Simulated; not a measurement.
# VFeCl6, PBEsol +U with spin-orbit coupling: a self-consistent calculation at fixed positions

Program: an electronic-structure code (development build), plane waves with its own PAW datasets. The cell is a crystal's, with a point defect. It was generated, and needn't be a real material.

## Input

Lengths are in Å, energies in eV and positions fractional. Keys for the starting density, mixing and convergence are left out.

```yaml
crystal:
  lattice:
    - [3.119598, 5.922241, -0.232095]
    - [-3.491719, 6.137085, -0.134072]
    - [-0.055629, -0.119976, 3.920883]
  atoms:
    - { symbol: V, position: [0.320986, 0.328393, 0.204793], spin: 2, spin_axis: [-0.01418, -0.03058, 0.99943] }
    - { symbol: Fe, position: [0.667403, 0.692456, 0.694079], spin: -4, spin_axis: [-0.01418, -0.03058, 0.99943] }
    - { symbol: Cl, position: [0.397695, 0.87754, 0.262848] }
    - { symbol: Cl, position: [0.078298, 0.326276, 0.785684] }
    - { symbol: Cl, position: [0.701523, 0.385899, 0.299076] }
    - { symbol: Cl, position: [0.588548, 0.115336, 0.736307] }
    - { symbol: Cl, position: [0.923614, 0.718358, 0.221963] }
    - { symbol: Cl, position: [0.267212, 0.624982, 0.708962] }
kpoints:
  mp_grid: { grid: [3, 3, 5], shift: [0.5, 0.0, 0.5] }
magnetization:
  noncollinear: true
  spin_orbit: true
scf:
  occupations: { method: fermi_dirac }
hamiltonian:
  pseudopotentials: { kind: paw_fr }
  xc: pbesol
  hubbard:
    projectors: all-electron-ortho-atomic
    sites: [{ species: Fe, l: d, u_eff: 5.11 }]
total_charge: -2
basis:
  ecutwfc: 420
```

## Result

- Free energy: -13687.5955 eV per cell, -1710.9494 eV per atom (its zero depends on the PAW datasets)
- Energy extrapolated to zero smearing: -13687.5541 eV per cell
- Valence electrons: 73
- k-points at the start of the run: 45
- Spin: spinor wavefunctions
- Total spin moment of the cell: about (0.4, 0.3, -0.9) μB

Electrons near each atom are the smooth valence density's integral over a sphere (radii in Å: V 1.40, Fe 1.40, Cl 1.28). The spheres may overlap, only waves up to 11 Å⁻¹ are summed, and the values aren't ionic charges. The spin moments are the program's own, under a smooth weight round each atom that overlaps its neighbours', so an atom can show some of a neighbour's spin and they needn't add up to the total.

| Atom | Electrons | Spin moment (x, y, z), μB |
|---|---|---|
| V 1 | 12.13 | -0.94, -0.72, 1.95 |
| Fe 2 | 15.16 | 1.37, 1.04, -2.87 |
| Cl 3 | 6.38 | 0.03, 0.02, -0.06 |
| Cl 4 | 6.42 | -0.01, -0.01, 0.03 |
| Cl 5 | 6.34 | 0.01, 0.01, -0.03 |
| Cl 6 | 6.35 | 0.00, 0.00, 0.00 |
| Cl 7 | 6.35 | 0.01, 0.01, -0.03 |
| Cl 8 | 6.34 | 0.01, 0.00, -0.01 |

Eigenvalues of the Hubbard occupation matrices (spin and orbital together):

- Fe 2 3d: 0.05 0.07 0.13 0.16 0.99 0.99 1.00 1.00 1.00 1.00

Long-wave Fourier components of the smooth valence density, as its integral over the cell times exp(-iG·r), in electrons:

| h k l | d, Å | Re | Im |
|---|---|---|---|
| 1 1 0 | 6.012 | -17.3 | -0.22 |
| 0 1 0 | 5.949 | -14.3 | 4.48 |
| 1 0 0 | 5.633 | -13.5 | 1.53 |
| 0 0 1 | 3.914 | -3.17 | 2.57 |
| 1 2 0 | 3.528 | 13.1 | -1.61 |
| 1 1 -1 | 3.378 | -10.3 | 8.82 |
| 2 1 0 | 3.331 | 13.1 | 1.04 |
| 1 0 -1 | 3.303 | 14.1 | -4.70 |
| 1 -1 0 | 3.300 | 9.77 | 1.72 |
| 0 1 -1 | 3.273 | 11.2 | -5.40 |
| 0 1 1 | 3.267 | -9.66 | -6.74 |
| 1 1 1 | 3.190 | 6.86 | 1.71 |
| 1 0 1 | 3.132 | -7.33 | -7.25 |
| 2 2 0 | 3.006 | -7.93 | 2.42 |

This state isn't known to be the ground state.
